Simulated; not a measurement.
# WTb, r2SCAN: a self-consistent calculation at fixed positions

Program: an electronic-structure code (development build), plane waves with its own PAW datasets. The cell is a crystal's, with a point defect. It was generated, and needn't be a real material.

## Input

Lengths are in Å, energies in eV and positions fractional. Keys for the starting density, mixing and convergence are left out.

```yaml
crystal:
  lattice:
    - [3.849391, -0.011136, 0.003574]
    - [-1.93434, 3.323428, 0.03909]
    - [0.00386, 0.050986, 4.174546]
  atoms:
    - { symbol: W, position: [0.370536, 0.701069, 0.533615] }
    - { symbol: Tb, position: [0.089684, 0.025344, 0.010717] }
kpoints:
  mp_grid: { grid: [5, 5, 4], shift: [0.0, 0.5, 0.0] }
magnetization:
  spin_polarized: false
scf:
  occupations: { method: fermi_dirac }
  lower_state_search: standard
hamiltonian:
  pseudopotentials: { kind: paw }
  xc: r2scan
basis:
  ecutwfc: 500
```

## Result

- Free energy: -20345.1787 eV per cell, -10172.5894 eV per atom (its zero depends on the PAW datasets)
- Energy extrapolated to zero smearing: -20345.1056 eV per cell
- Valence electrons: 33
- k-points at the start of the run: 51
- Spin: not polarised

Electrons near each atom are the smooth valence density's integral over a sphere (radii in Å: W 1.40, Tb 1.40). The spheres may overlap, only waves up to 11 Å⁻¹ are summed, and the values aren't ionic charges.

| Atom | Electrons |
|---|---|
| W 1 | 12.14 |
| Tb 2 | 16.91 |

Long-wave Fourier components of the smooth valence density, as its integral over the cell times exp(-iG·r), in electrons:

| h k l | d, Å | Re | Im |
|---|---|---|---|
| 0 0 1 | 4.174 | 4.58 | 1.13 |
| 1 -1 0 | 3.338 | 7.52 | 2.22 |
| 1 0 0 | 3.321 | 4.94 | -12.6 |
| 0 1 0 | 3.317 | 9.83 | 5.76 |
| 0 1 1 | 2.628 | 10.7 | -8.42 |
| 1 -1 -1 | 2.620 | 13.8 | -7.96 |
| 1 0 1 | 2.617 | 13.3 | -2.65 |
| 1 -1 1 | 2.593 | 10.8 | -10.3 |
| 1 0 -1 | 2.581 | 12.0 | 0.24 |
| 0 1 -1 | 2.566 | 13.0 | -6.02 |
| 0 0 2 | 2.087 | 11.7 | -2.72 |
| 2 -1 0 | 1.925 | 7.73 | -6.94 |
| 1 -2 0 | 1.922 | 10.6 | -1.04 |
| 1 1 0 | 1.913 | 8.79 | -6.41 |

This state isn't known to be the ground state.
